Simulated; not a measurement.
# Lu3GePGaMn3, r2SCAN +U: a self-consistent calculation at fixed positions

Program: an electronic-structure code (development build), plane waves with its own PAW datasets. The cell is a crystal's, with a point defect. It was generated, and needn't be a real material.

## Input

Lengths are in Å, energies in eV and positions fractional. Keys for the starting density, mixing and convergence are left out.

```yaml
crystal:
  lattice:
    - [3.453275, 5.972968, 0.016361]
    - [-3.455242, 5.974103, 0.005327]
    - [0.006734, 0.007641, 4.212078]
  atoms:
    - { symbol: Lu, position: [0.578864, 0.422186, 0.530041] }
    - { symbol: Lu, position: [0.433714, 0.994501, 0.501896] }
    - { symbol: Lu, position: [0.000353, 0.567982, 0.506095] }
    - { symbol: Ge, position: [0.978971, 0.00953, 0.503413] }
    - { symbol: P, position: [0.343423, 0.325341, 0.005952] }
    - { symbol: Ga, position: [0.65745, 0.681368, 0.00075] }
    - { symbol: Mn, position: [0.246399, 0.752428, 0.013684] }
    - { symbol: Mn, position: [0.736671, 0.007081, 0.01388] }
    - { symbol: Mn, position: [0.995589, 0.24819, 0.006103] }
kpoints:
  mp_grid: { grid: [3, 3, 4], shift: [0.5, 0.0, 0.5] }
magnetization:
  spin_polarized: false
scf:
  occupations: { method: fermi_dirac }
  lower_state_search: "off"
hamiltonian:
  pseudopotentials: { kind: paw }
  xc: r2scan
  hubbard:
    projectors: all-electron-ortho-atomic
    sites: [{ species: Mn, l: d, u_eff: 6.7 }]
total_charge: 1
basis:
  ecutwfc: 500
```

## Result

- Free energy: -64798.2467 eV per cell, -7199.8052 eV per atom (its zero depends on the PAW datasets)
- Energy extrapolated to zero smearing: -64798.1962 eV per cell
- Valence electrons: 151
- k-points at the start of the run: 18
- Spin: not polarised

Electrons near each atom are the smooth valence density's integral over a sphere (radii in Å: Lu 1.40, Ge 1.40, P 1.39, Ga 1.40, Mn 1.40). The spheres may overlap, only waves up to 11 Å⁻¹ are summed, and the values aren't ionic charges.

| Atom | Electrons |
|---|---|
| Lu 1 | 22.78 |
| Lu 2 | 22.75 |
| Lu 3 | 22.72 |
| Ge 4 | 13.02 |
| P 5 | 4.56 |
| Ga 6 | 12.27 |
| Mn 7 | 14.19 |
| Mn 8 | 14.34 |
| Mn 9 | 14.22 |

Eigenvalues of the Hubbard occupation matrices (for one spin):

- Mn 7 3d: 0.03 0.03 0.91 0.94 0.95
- Mn 8 3d: 0.03 0.05 0.91 0.94 0.94
- Mn 9 3d: 0.03 0.03 0.91 0.94 0.95

Long-wave Fourier components of the smooth valence density, as its integral over the cell times exp(-iG·r), in electrons:

| h k l | d, Å | Re | Im |
|---|---|---|---|
| 0 1 0 | 5.981 | 1.98 | 5.39 |
| 1 0 0 | 5.980 | -1.23 | 10.1 |
| 1 1 0 | 5.973 | -0.15 | -6.16 |
| 0 0 1 | 4.212 | -20.9 | 2.29 |
| 1 -1 0 | 3.454 | -14.4 | -4.60 |
| 1 0 1 | 3.451 | 6.19 | 1.37 |
| 1 2 0 | 3.451 | -9.18 | -10.1 |
| 2 1 0 | 3.450 | -8.64 | 8.92 |
| 1 1 1 | 3.448 | 9.98 | -4.47 |
| 0 1 -1 | 3.445 | 8.33 | 11.4 |
| 0 1 1 | 3.442 | 11.9 | 2.93 |
| 1 1 -1 | 3.437 | 9.13 | -8.46 |
| 1 0 -1 | 3.436 | 9.35 | 6.61 |
| 0 2 0 | 2.991 | 30.0 | -4.93 |

A later search on this cell and these settings reached a state 6.7 meV per atom lower, so the state above isn't the ground state.
